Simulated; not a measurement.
# Bi2Cd2Cl2S4, r2SCAN: a self-consistent calculation at fixed positions

Program: an electronic-structure code (development build), plane waves with its own PAW datasets. The cell is a known structure type with other elements put in, at an estimated volume. It was generated, and needn't be a real material.

## Input

Lengths are in Å, energies in eV and positions fractional. Keys for the starting density, mixing and convergence are left out.

```yaml
crystal:
  lattice:
    - [0.0, 4.022301, 0.0]
    - [6.50516, -2.011151, 0.0]
    - [0.17943, 0.0, -9.606934]
  atoms:
    - { symbol: Bi, position: [0.28313, 0.56626, 0.30409] }
    - { symbol: Bi, position: [0.71687, 0.43374, 0.69591] }
    - { symbol: Cd, position: [0.0, 0.0, 0.5] }
    - { symbol: Cd, position: [0.0, 0.0, 0.0] }
    - { symbol: Cl, position: [0.63792, 0.27584, 0.0724] }
    - { symbol: Cl, position: [0.36208, 0.72416, 0.9276] }
    - { symbol: S, position: [0.9196, 0.8392, 0.2559] }
    - { symbol: S, position: [0.0804, 0.1608, 0.7441] }
    - { symbol: S, position: [0.3567, 0.7134, 0.5534] }
    - { symbol: S, position: [0.6433, 0.2866, 0.4466] }
kpoints:
  mp_grid: { grid: [5, 3, 2], shift: [0.5, 0.5, 0.0] }
magnetization:
  spin_polarized: false
scf:
  occupations: { method: fermi_dirac }
  lower_state_search: "off"
hamiltonian:
  pseudopotentials: { kind: paw }
  xc: r2scan
basis:
  ecutwfc: 500
```

## Result

- Free energy: -47156.7448 eV per cell, -4715.6745 eV per atom (its zero depends on the PAW datasets)
- Energy extrapolated to zero smearing: -47156.7448 eV per cell
- Valence electrons: 108
- k-points at the start of the run: 16
- Spin: not polarised

Electrons near each atom are the smooth valence density's integral over a sphere (radii in Å: Bi 1.40, Cd 1.40, Cl 1.28, S 1.32). The spheres may overlap, only waves up to 11 Å⁻¹ are summed, and the values aren't ionic charges.

| Atom | Electrons |
|---|---|
| Bi 1 | 12.61 |
| Bi 2 | 12.61 |
| Cd 3 | 18.63 |
| Cd 4 | 18.49 |
| Cl 5 | 6.18 |
| Cl 6 | 6.18 |
| S 7 | 5.32 |
| S 8 | 5.32 |
| S 9 | 5.31 |
| S 10 | 5.31 |

Long-wave Fourier components of the smooth valence density, as its integral over the cell times exp(-iG·r), in electrons:

| h k l | d, Å | Re | Im |
|---|---|---|---|
| 0 0 1 | 9.607 | -8.26 | 0.00 |
| 0 1 0 | 6.504 | 14.1 | 0.00 |
| 0 1 1 | 5.433 | 16.2 | 0.00 |
| 0 1 -1 | 5.340 | -1.60 | 0.00 |
| 0 0 2 | 4.803 | 21.0 | 0.00 |
| 0 1 2 | 3.899 | 30.3 | 0.00 |
| 1 -1 0 | 3.843 | 22.5 | 0.00 |
| 1 0 0 | 3.843 | 22.5 | 0.00 |
| 0 1 -2 | 3.830 | 46.5 | 0.00 |
| 1 0 1 | 3.575 | -9.06 | 0.00 |
| 1 -1 -1 | 3.575 | -9.06 | 0.00 |
| 1 -1 1 | 3.561 | 8.85 | 0.00 |
| 1 0 -1 | 3.561 | 8.85 | 0.00 |
| 0 2 0 | 3.252 | 24.2 | 0.00 |

This state isn't known to be the ground state.
